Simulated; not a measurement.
# Ga3LaPd2, r2SCAN: a self-consistent calculation at fixed positions

Program: an electronic-structure code (development build), plane waves with its own PAW datasets. The cell matches entry 1527127 of the Crystallography Open Database, at 0.978 times its volume per atom.

## Input

Lengths are in Å, energies in eV and positions fractional. Keys for the starting density, mixing and convergence are left out.

```yaml
crystal:
  lattice:
    - [5.40412088, 0.0, 0.0]
    - [-2.70206044, 4.68010706, 0.0]
    - [0.0, 0.0, 4.2445989]
  atoms:
    - { symbol: Ga, position: [0.5, 0.0, 0.5] }
    - { symbol: Ga, position: [0.5, 0.5, 0.5] }
    - { symbol: Ga, position: [0.0, 0.5, 0.5] }
    - { symbol: La, position: [0.0, 0.0, 0.0] }
    - { symbol: Pd, position: [0.3333, 0.6667, 0.0] }
    - { symbol: Pd, position: [0.6666, 0.3333, 0.0] }
kpoints:
  mp_grid: { grid: [4, 4, 4], shift: [0.0, 0.0, 0.0] }
magnetization:
  spin_polarized: false
scf:
  occupations: { method: fermi_dirac, width: 0.0322 }
  lower_state_search: "off"
hamiltonian:
  pseudopotentials: { kind: paw }
  xc: r2scan
basis:
  ecutwfc: 500
```

## Result

- Free energy: -31611.5136 eV per cell, -5268.5856 eV per atom (its zero depends on the PAW datasets)
- Energy extrapolated to zero smearing: -31611.4980 eV per cell
- Valence electrons: 86
- k-points at the start of the run: 21
- Spin: not polarised

Electrons near each atom are the smooth valence density's integral over a sphere (radii in Å: Ga 1.40, La 1.40, Pd 1.40). The spheres may overlap, only waves up to 11 Å⁻¹ are summed, and the values aren't ionic charges.

| Atom | Electrons |
|---|---|
| Ga 1 | 12.23 |
| Ga 2 | 12.23 |
| Ga 3 | 12.23 |
| La 4 | 8.11 |
| Pd 5 | 17.51 |
| Pd 6 | 17.51 |

Long-wave Fourier components of the smooth valence density, as its integral over the cell times exp(-iG·r), in electrons:

| h k l | d, Å | Re | Im |
|---|---|---|---|
| 0 1 0 | 4.680 | -19.0 | 0.00 |
| 1 0 0 | 4.680 | -19.0 | 0.00 |
| 1 -1 0 | 4.680 | -19.0 | 0.00 |
| 0 0 1 | 4.245 | 3.26 | 0.00 |
| 0 1 1 | 3.144 | 1.50 | 0.00 |
| 0 1 -1 | 3.144 | 1.50 | 0.00 |
| 1 0 1 | 3.144 | 1.49 | 0.00 |
| 1 0 -1 | 3.144 | 1.49 | 0.00 |
| 1 -1 1 | 3.144 | 1.49 | 0.00 |
| 1 -1 -1 | 3.144 | 1.49 | 0.00 |
| 1 1 0 | 2.702 | 15.9 | 0.01 |
| 1 -2 0 | 2.702 | 15.9 | 0.01 |
| 2 -1 0 | 2.702 | 15.9 | 0.01 |
| 0 2 0 | 2.340 | 16.5 | 0.00 |

This state isn't known to be the ground state.
